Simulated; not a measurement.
# Lu4Zn4, a composed functional: a self-consistent calculation at fixed positions

Program: an electronic-structure code (development build), plane waves with its own PAW datasets. The cell is strained, with displaced atoms. It was generated, and needn't be a real material.

## Input

Lengths are in Å, energies in eV and positions fractional. Keys for the starting density, mixing and convergence are left out.

```yaml
crystal:
  lattice:
    - [7.023528, -0.005024, 0.005241]
    - [-0.005024, 7.034382, -0.197733]
    - [0.00262, -0.098867, 3.513994]
  atoms:
    - { symbol: Lu, position: [0.028273, 0.010493, 0.009054] }
    - { symbol: Lu, position: [0.006703, 0.471014, 0.006151] }
    - { symbol: Lu, position: [0.517013, 0.020915, 0.021526] }
    - { symbol: Lu, position: [0.499889, 0.521257, 0.022741] }
    - { symbol: Zn, position: [0.240847, 0.265272, 0.449155] }
    - { symbol: Zn, position: [0.243515, 0.747561, 0.464465] }
    - { symbol: Zn, position: [0.74616, 0.237862, 0.535224] }
    - { symbol: Zn, position: [0.748998, 0.746872, 0.472287] }
kpoints:
  mp_grid: { grid: [3, 3, 5], shift: [0.0, 0.0, 0.0] }
magnetization:
  spin_polarized: false
scf:
  occupations: { method: tetrahedron }
  lower_state_search: "off"
hamiltonian:
  pseudopotentials: { kind: paw }
  xc: { exchange: r2scan, correlation: pbesol }
basis:
  ecutwfc: 500
```

## Result

- Free energy: -72345.9218 eV per cell, -9043.2402 eV per atom (its zero depends on the PAW datasets)
- Valence electrons: 148
- k-points at the start of the run: 23
- Spin: not polarised

Electrons near each atom are the smooth valence density's integral over a sphere (radii in Å: Lu 1.40, Zn 1.40). The spheres may overlap, only waves up to 11 Å⁻¹ are summed, and the values aren't ionic charges.

| Atom | Electrons |
|---|---|
| Lu 1 | 22.84 |
| Lu 2 | 22.83 |
| Lu 3 | 22.81 |
| Lu 4 | 22.83 |
| Zn 5 | 11.42 |
| Zn 6 | 11.30 |
| Zn 7 | 11.34 |
| Zn 8 | 11.26 |

Long-wave Fourier components of the smooth valence density, as its integral over the cell times exp(-iG·r), in electrons:

| h k l | d, Å | Re | Im |
|---|---|---|---|
| 0 1 0 | 7.026 | -0.27 | -5.56 |
| 1 0 0 | 7.024 | 0.51 | -2.57 |
| 1 -1 0 | 4.971 | 0.11 | 6.43 |
| 1 1 0 | 4.964 | -0.07 | -4.14 |
| 0 2 0 | 3.513 | 35.3 | -5.90 |
| 2 0 0 | 3.512 | 36.1 | -14.4 |
| 0 0 1 | 3.510 | 38.2 | -11.5 |
| 0 1 -1 | 3.213 | -1.79 | -5.02 |
| 1 -2 0 | 3.144 | -4.27 | -15.4 |
| 2 -1 0 | 3.143 | 1.07 | -4.05 |
| 1 0 1 | 3.141 | -5.48 | 0.58 |
| 1 2 0 | 3.140 | 2.56 | 11.3 |
| 2 1 0 | 3.139 | -2.48 | -12.6 |
| 1 0 -1 | 3.138 | 4.61 | -5.25 |

This state isn't known to be the ground state.
